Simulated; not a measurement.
# P2EuMn2, PBE: a self-consistent calculation at fixed positions

Program: an electronic-structure code (development build), plane waves with its own PAW datasets. The cell is a known structure type with other elements put in, then strained and with its atoms displaced. It was generated, and needn't be a real material.

## Input

Lengths are in Å, energies in eV and positions fractional. Keys for the starting density, mixing and convergence are left out.

```yaml
crystal:
  lattice:
    - [2.015012, 3.608192, -0.079561]
    - [-2.08442, 3.648264, -0.162847]
    - [0.140364, -0.235869, 7.218464]
  atoms:
    - { symbol: P, position: [0.338818, 0.340842, 0.23183] }
    - { symbol: P, position: [0.710842, 0.631739, 0.716933] }
    - { symbol: Eu, position: [0.013729, 0.951623, 0.994728] }
    - { symbol: Mn, position: [0.339322, 0.354848, 0.640964] }
    - { symbol: Mn, position: [0.681247, 0.663169, 0.389106] }
kpoints:
  mp_grid: { grid: [5, 5, 3], shift: [0.5, 0.5, 0.5] }
magnetization:
  spin_polarized: false
scf:
  occupations: { method: fermi_dirac }
  lower_state_search: "off"
hamiltonian:
  pseudopotentials: { kind: paw }
  xc: pbe
basis:
  ecutwfc: 420
```

## Result

- Free energy: -18069.5715 eV per cell, -3613.9143 eV per atom (its zero depends on the PAW datasets)
- Energy extrapolated to zero smearing: -18069.0158 eV per cell
- Valence electrons: 57
- k-points at the start of the run: 38
- Spin: not polarised

Electrons near each atom are the smooth valence density's integral over a sphere (radii in Å: P 1.39, Eu 1.40, Mn 1.40). The spheres may overlap, only waves up to 11 Å⁻¹ are summed, and the values aren't ionic charges.

| Atom | Electrons |
|---|---|
| P 1 | 4.40 |
| P 2 | 4.68 |
| Eu 3 | 14.70 |
| Mn 4 | 14.31 |
| Mn 5 | 14.17 |

Long-wave Fourier components of the smooth valence density, as its integral over the cell times exp(-iG·r), in electrons:

| h k l | d, Å | Re | Im |
|---|---|---|---|
| 0 0 1 | 7.202 | -4.89 | 2.28 |
| 1 1 0 | 3.622 | -1.93 | 3.90 |
| 0 0 2 | 3.601 | 6.08 | -0.80 |
| 0 1 0 | 3.593 | -5.42 | 3.79 |
| 1 0 0 | 3.539 | -1.71 | 0.01 |
| 1 1 -1 | 3.324 | 27.6 | 2.30 |
| 0 1 -1 | 3.304 | 9.40 | 2.38 |
| 1 0 1 | 3.179 | 26.8 | -3.86 |
| 1 0 -1 | 3.175 | 7.21 | -2.58 |
| 1 1 1 | 3.154 | 6.55 | 4.29 |
| 0 1 1 | 3.133 | 27.2 | -0.65 |
| 1 1 -2 | 2.642 | -7.03 | -0.44 |
| 0 1 -2 | 2.632 | 25.2 | 3.70 |
| 1 0 2 | 2.526 | -6.42 | 4.05 |

This state isn't known to be the ground state.
